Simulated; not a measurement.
# CsSi6, r2SCAN: a self-consistent calculation at fixed positions

Program: an electronic-structure code (development build), plane waves with its own PAW datasets. The cell is a known structure type with other elements put in, at an estimated volume. It was generated, and needn't be a real material.

## Input

Lengths are in Å, energies in eV and positions fractional. Keys for the starting density, mixing and convergence are left out.

```yaml
crystal:
  lattice:
    - [5.294093, 0.0, 0.0]
    - [0.0, 5.294093, 0.0]
    - [0.0, 0.0, 5.294093]
  atoms:
    - { symbol: Cs, position: [0.0, 0.0, 0.0] }
    - { symbol: Si, position: [0.207, 0.5, 0.5] }
    - { symbol: Si, position: [0.5, 0.207, 0.5] }
    - { symbol: Si, position: [0.793, 0.5, 0.5] }
    - { symbol: Si, position: [0.5, 0.793, 0.5] }
    - { symbol: Si, position: [0.5, 0.5, 0.207] }
    - { symbol: Si, position: [0.5, 0.5, 0.793] }
kpoints:
  mp_grid: { grid: [4, 4, 4], shift: [0.0, 0.0, 0.0] }
magnetization:
  spin_polarized: false
scf:
  occupations: { method: fermi_dirac }
  lower_state_search: "off"
hamiltonian:
  pseudopotentials: { kind: paw }
  xc: r2scan
basis:
  ecutwfc: 500
```

## Result

- Free energy: -9513.0686 eV per cell, -1359.0098 eV per atom (its zero depends on the PAW datasets)
- Energy extrapolated to zero smearing: -9513.0233 eV per cell
- Valence electrons: 33
- k-points at the start of the run: 10
- Spin: not polarised

Electrons near each atom are the smooth valence density's integral over a sphere (radii in Å: Cs 1.40, Si 1.40). The spheres may overlap, only waves up to 11 Å⁻¹ are summed, and the values aren't ionic charges.

| Atom | Electrons |
|---|---|
| Cs 1 | 6.69 |
| Si 2 | 4.28 |
| Si 3 | 4.28 |
| Si 4 | 4.28 |
| Si 5 | 4.28 |
| Si 6 | 4.28 |
| Si 7 | 4.28 |

Long-wave Fourier components of the smooth valence density, as its integral over the cell times exp(-iG·r), in electrons:

| h k l | d, Å | Re | Im |
|---|---|---|---|
| 0 0 1 | 5.294 | -3.28 | 0.00 |
| 0 1 0 | 5.294 | -3.28 | 0.00 |
| 1 0 0 | 5.294 | -3.28 | 0.00 |
| 0 1 1 | 3.744 | 5.99 | 0.00 |
| 0 1 -1 | 3.744 | 5.99 | 0.00 |
| 1 0 1 | 3.744 | 5.99 | 0.00 |
| 1 0 -1 | 3.744 | 5.99 | 0.00 |
| 1 1 0 | 3.744 | 5.99 | 0.00 |
| 1 -1 0 | 3.744 | 5.99 | 0.00 |
| 1 1 1 | 3.057 | 4.72 | 0.00 |
| 1 1 -1 | 3.057 | 4.72 | 0.00 |
| 1 -1 1 | 3.057 | 4.72 | 0.00 |
| 1 -1 -1 | 3.057 | 4.72 | 0.00 |
| 0 0 2 | 2.647 | 3.89 | 0.00 |

This state isn't known to be the ground state.
